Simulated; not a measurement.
# Ru4Al4Tb3N3, a composed functional: a self-consistent calculation at fixed positions

Program: an electronic-structure code (development build), plane waves with its own PAW datasets. The cell is a stack of two films. It was generated, and needn't be a real material.

## Input

Lengths are in Å, energies in eV and positions fractional. Keys for the starting density, mixing and convergence are left out.

```yaml
crystal:
  lattice:
    - [3.852114, 0.003433, 0.005549]
    - [-0.002882, -3.229709, 0.002824]
    - [0.023522, -0.014261, 16.368232]
  atoms:
    - { symbol: Ru, position: [0.603471, 0.650739, 0.088749] }
    - { symbol: Ru, position: [0.155202, 0.704992, 0.190115] }
    - { symbol: Ru, position: [0.667903, 0.746111, 0.330064] }
    - { symbol: Ru, position: [0.105052, 0.705176, 0.464084] }
    - { symbol: Al, position: [0.122065, 0.248669, 0.048057] }
    - { symbol: Al, position: [0.603722, 0.190079, 0.216316] }
    - { symbol: Al, position: [0.054658, 0.314294, 0.317549] }
    - { symbol: Al, position: [0.677039, 0.123593, 0.446473] }
    - { symbol: Tb, position: [0.910527, 0.689177, 0.616574] }
    - { symbol: Tb, position: [0.403332, 0.236457, 0.75482] }
    - { symbol: Tb, position: [0.964245, 0.739121, 0.905196] }
    - { symbol: "N", position: [0.374394, 0.106221, 0.609819] }
    - { symbol: "N", position: [0.883499, 0.657624, 0.746983] }
    - { symbol: "N", position: [0.408166, 0.130055, 0.913266] }
kpoints:
  mp_grid: { grid: [5, 6, 2], shift: [0.5, 0.0, 0.5] }
magnetization:
  spin_polarized: false
scf:
  occupations: { method: fermi_dirac, width: 0.1111 }
  lower_state_search: "off"
hamiltonian:
  pseudopotentials: { kind: paw }
  xc: { exchange: { rpbe: 0.4, rpw86: 0.6 }, correlation: pbesol }
basis:
  ecutwfc: 420
```

## Result

- Free energy: -57003.0197 eV per cell, -4071.6443 eV per atom (its zero depends on the PAW datasets)
- Energy extrapolated to zero smearing: -57001.7852 eV per cell
- Valence electrons: 148
- k-points at the start of the run: 30
- Spin: not polarised

Electrons near each atom are the smooth valence density's integral over a sphere (radii in Å: Ru 1.40, Al 1.40, Tb 1.40, N 1.02). The spheres may overlap, only waves up to 11 Å⁻¹ are summed, and the values aren't ionic charges.

| Atom | Electrons |
|---|---|
| Ru 1 | 15.43 |
| Ru 2 | 15.55 |
| Ru 3 | 15.83 |
| Ru 4 | 15.39 |
| Al 5 | 2.43 |
| Al 6 | 3.01 |
| Al 7 | 3.32 |
| Al 8 | 3.00 |
| Tb 9 | 17.24 |
| Tb 10 | 17.03 |
| Tb 11 | 17.10 |
| N 12 | 4.71 |
| N 13 | 4.86 |
| N 14 | 4.73 |

Long-wave Fourier components of the smooth valence density, as its integral over the cell times exp(-iG·r), in electrons:

| h k l | d, Å | Re | Im |
|---|---|---|---|
| 0 0 1 | 16.368 | -1.89 | 4.75 |
| 0 0 2 | 8.184 | -9.62 | -4.24 |
| 0 0 3 | 5.456 | -3.19 | 0.20 |
| 0 0 4 | 4.092 | -15.0 | 8.12 |
| 1 0 0 | 3.852 | 11.8 | 1.26 |
| 1 0 1 | 3.752 | -5.81 | 5.24 |
| 1 0 -1 | 3.747 | -13.7 | -4.76 |
| 1 0 2 | 3.489 | 12.3 | 6.45 |
| 1 0 -2 | 3.482 | 16.2 | 0.16 |
| 0 0 5 | 3.274 | -10.2 | 9.30 |
| 0 1 0 | 3.230 | -12.6 | 45.8 |
| 0 1 1 | 3.170 | 19.7 | 1.81 |
| 0 1 -1 | 3.168 | -21.5 | -8.49 |
| 1 0 3 | 3.151 | -13.5 | 48.9 |

This state isn't known to be the ground state.
